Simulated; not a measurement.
# S4Au2Sc2Rh, r2SCANh: a self-consistent calculation at fixed positions

Program: an electronic-structure code (development build), plane waves with its own PAW datasets. The cell is a crystal's, with a point defect. It was generated, and needn't be a real material.

## Input

Lengths are in Å, energies in eV and positions fractional. Keys for the starting density, mixing and convergence are left out.

```yaml
crystal:
  lattice:
    - [6.059649, 3.605633, -0.0404]
    - [-1.910874, 3.416824, 0.049699]
    - [-0.073584, 0.051254, 6.421322]
  atoms:
    - { symbol: S, position: [0.17098, 0.497974, 0.777041] }
    - { symbol: S, position: [0.675868, 0.00337, 0.766898] }
    - { symbol: S, position: [0.328819, 0.997192, 0.257675] }
    - { symbol: S, position: [0.824679, 0.510704, 0.264144] }
    - { symbol: Au, position: [0.172696, 0.488223, 0.419394] }
    - { symbol: Au, position: [0.660781, 0.007011, 0.414323] }
    - { symbol: Sc, position: [0.987741, 0.018672, 0.001198] }
    - { symbol: Sc, position: [0.496016, 0.491929, 0.999085] }
    - { symbol: Rh, position: [0.340028, 0.970321, 0.573315] }
kpoints:
  mp_grid: { grid: [2, 3, 2], shift: [0, 0, 0] }
magnetization:
  spin_polarized: false
scf:
  occupations: { method: fermi_dirac }
hamiltonian:
  pseudopotentials: { kind: paw }
  xc: r2scanh
basis:
  ecutwfc: 500
```

## Result

The hybrid ran on the mesh above. Its free energy and density were then corrected to a 3×5×3 mesh, by adding the change that an r2SCAN run showed between the two meshes.

- Free energy: -40648.0178 eV per cell, -4516.4464 eV per atom (its zero depends on the PAW datasets)
- Valence electrons: 101
- k-points at the start of the run: 8
- Spin: not polarised

Electrons near each atom are the smooth valence density's integral over a sphere (radii in Å: S 1.32, Au 1.40, Sc 1.40, Rh 1.40). The spheres may overlap, only waves up to 11 Å⁻¹ are summed, and the values aren't ionic charges.

| Atom | Electrons |
|---|---|
| S 1 | 5.53 |
| S 2 | 5.50 |
| S 3 | 5.96 |
| S 4 | 5.44 |
| Au 5 | 18.21 |
| Au 6 | 18.14 |
| Sc 7 | 9.24 |
| Sc 8 | 9.26 |
| Rh 9 | 16.89 |

Long-wave Fourier components of the smooth valence density, as its integral over the cell times exp(-iG·r), in electrons:

| h k l | d, Å | Re | Im |
|---|---|---|---|
| 1 0 0 | 7.048 | -9.45 | -13.1 |
| 0 0 1 | 6.419 | -23.7 | -10.1 |
| 1 0 -1 | 4.775 | 2.29 | 13.9 |
| 1 0 1 | 4.718 | 12.7 | 8.81 |
| 0 1 0 | 3.913 | 12.5 | -0.37 |
| 2 0 0 | 3.524 | -12.1 | -10.5 |
| 1 1 0 | 3.461 | -10.2 | 11.7 |
| 1 -1 0 | 3.382 | -12.7 | 14.9 |
| 0 1 1 | 3.380 | -11.7 | 2.85 |
| 0 1 -1 | 3.304 | -8.82 | -6.38 |
| 0 0 2 | 3.210 | 21.2 | 14.8 |
| 2 0 -1 | 3.105 | 32.7 | 5.49 |
| 2 0 1 | 3.074 | 21.0 | 13.2 |
| 1 1 1 | 3.068 | 31.8 | -2.89 |

This state isn't known to be the ground state.
